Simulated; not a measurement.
# CdTe, LDA: a self-consistent calculation at fixed positions

Program: an electronic-structure code (development build), plane waves with its own PAW datasets. The cell is a known structure type with other elements put in, then strained and with its atoms displaced. It was generated, and needn't be a real material.

## Input

Lengths are in Å, energies in eV and positions fractional. Keys for the starting density, mixing and convergence are left out.

```yaml
crystal:
  lattice:
    - [-0.08181, 3.118293, 3.09697]
    - [3.008132, -0.028807, 3.043967]
    - [2.976014, 3.033171, 0.003311]
  atoms:
    - { symbol: Cd, position: [0.969389, 0.025014, 0.052169] }
    - { symbol: Te, position: [0.479169, 0.572091, 0.487583] }
kpoints:
  mp_grid: { grid: [5, 5, 5], shift: [0.5, 0.5, 0.0] }
magnetization:
  spin_polarized: false
scf:
  occupations: { method: fermi_dirac }
  lower_state_search: "off"
hamiltonian:
  pseudopotentials: { kind: paw }
  xc: lda
basis:
  ecutwfc: 420
```

## Result

- Free energy: -14945.4954 eV per cell, -7472.7477 eV per atom (its zero depends on the PAW datasets)
- Energy extrapolated to zero smearing: -14945.4836 eV per cell
- Valence electrons: 36
- k-points at the start of the run: 63
- Spin: not polarised

Electrons near each atom are the smooth valence density's integral over a sphere (radii in Å: Cd 1.40, Te 1.40). The spheres may overlap, only waves up to 11 Å⁻¹ are summed, and the values aren't ionic charges.

| Atom | Electrons |
|---|---|
| Cd 1 | 18.64 |
| Te 2 | 14.10 |

Long-wave Fourier components of the smooth valence density, as its integral over the cell times exp(-iG·r), in electrons:

| h k l | d, Å | Re | Im |
|---|---|---|---|
| 1 0 0 | 3.622 | 3.90 | 1.45 |
| 0 1 0 | 3.540 | 5.00 | 2.39 |
| 1 1 1 | 3.495 | 3.78 | -1.68 |
| 0 0 1 | 3.491 | 3.35 | -5.58 |
| 1 0 1 | 3.088 | 22.9 | 0.13 |
| 1 1 0 | 3.068 | 22.7 | -2.53 |
| 0 1 1 | 3.031 | 20.8 | -9.77 |
| 1 -1 0 | 2.204 | 15.3 | 7.25 |
| 2 1 1 | 2.196 | 16.9 | -1.79 |
| 1 0 -1 | 2.174 | 15.5 | 5.42 |
| 0 1 -1 | 2.157 | 15.6 | -1.60 |
| 1 2 1 | 2.139 | 14.0 | -8.53 |
| 1 1 2 | 2.124 | 14.4 | -6.85 |
| 2 0 1 | 1.889 | 3.38 | -1.31 |

This state isn't known to be the ground state.
